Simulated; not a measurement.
# Pt2Ge, a composed functional: a self-consistent calculation at fixed positions

Program: an electronic-structure code (development build), plane waves with its own PAW datasets. The cell is a known structure type with other elements put in, at an estimated volume. It was generated, and needn't be a real material.

## Input

Lengths are in Å, energies in eV and positions fractional. Keys for the starting density, mixing and convergence are left out.

```yaml
crystal:
  lattice:
    - [0.0, 4.002396, 0.0]
    - [4.002396, 0.0, 0.0]
    - [2.001198, 2.001198, -3.02258]
  atoms:
    - { symbol: Pt, position: [0.75, 0.25, 0.5] }
    - { symbol: Pt, position: [0.25, 0.75, 0.5] }
    - { symbol: Ge, position: [0.0, 0.0, 0.0] }
kpoints:
  mp_grid: { grid: [3, 3, 4], shift: [0, 0, 0] }
magnetization:
  spin_polarized: false
scf:
  occupations: { method: fermi_dirac }
hamiltonian:
  pseudopotentials: { kind: paw }
  xc:
    exchange: pbe
    correlation: pbe
    exx: { coeff: 0.381, omega: 0.247 }
basis:
  ecutwfc: 420
```

## Result

The hybrid ran on the mesh above. Its free energy and density were then corrected to a 5×5×6 mesh, by adding the change that a PBE run showed between the two meshes.

- Free energy: -29350.7498 eV per cell, -9783.5833 eV per atom (its zero depends on the PAW datasets)
- Valence electrons: 50
- k-points at the start of the run: 14
- Spin: not polarised

Electrons near each atom are the smooth valence density's integral over a sphere (radii in Å: Pt 1.40, Ge 1.40). The spheres may overlap, only waves up to 11 Å⁻¹ are summed, and the values aren't ionic charges.

| Atom | Electrons |
|---|---|
| Pt 1 | 17.22 |
| Pt 2 | 17.22 |
| Ge 3 | 13.56 |

Long-wave Fourier components of the smooth valence density, as the integral over the cell of the density times exp(-iG·r), in electrons:

| h k l | d, Å | Re | Im |
|---|---|---|---|
| 0 1 0 | 3.337 | 10.1 | 0.00 |
| 0 1 1 | 3.337 | 10.1 | 0.00 |
| 1 0 0 | 3.337 | 10.1 | 0.00 |
| 1 0 1 | 3.337 | 10.1 | 0.00 |
| 0 0 1 | 3.023 | -12.2 | 0.00 |
| 1 1 1 | 2.830 | -11.2 | 0.00 |
| 1 -1 0 | 2.830 | -11.2 | 0.00 |
| 1 1 0 | 2.066 | 20.9 | 0.00 |
| 1 1 2 | 2.066 | 20.9 | 0.00 |
| 1 -1 1 | 2.066 | 20.9 | 0.00 |
| 1 -1 -1 | 2.066 | 20.9 | 0.00 |
| 0 2 1 | 2.001 | 20.1 | 0.00 |
| 2 0 1 | 2.001 | 20.1 | 0.00 |
| 0 1 2 | 1.800 | 6.59 | 0.00 |

This state isn't known to be the ground state.
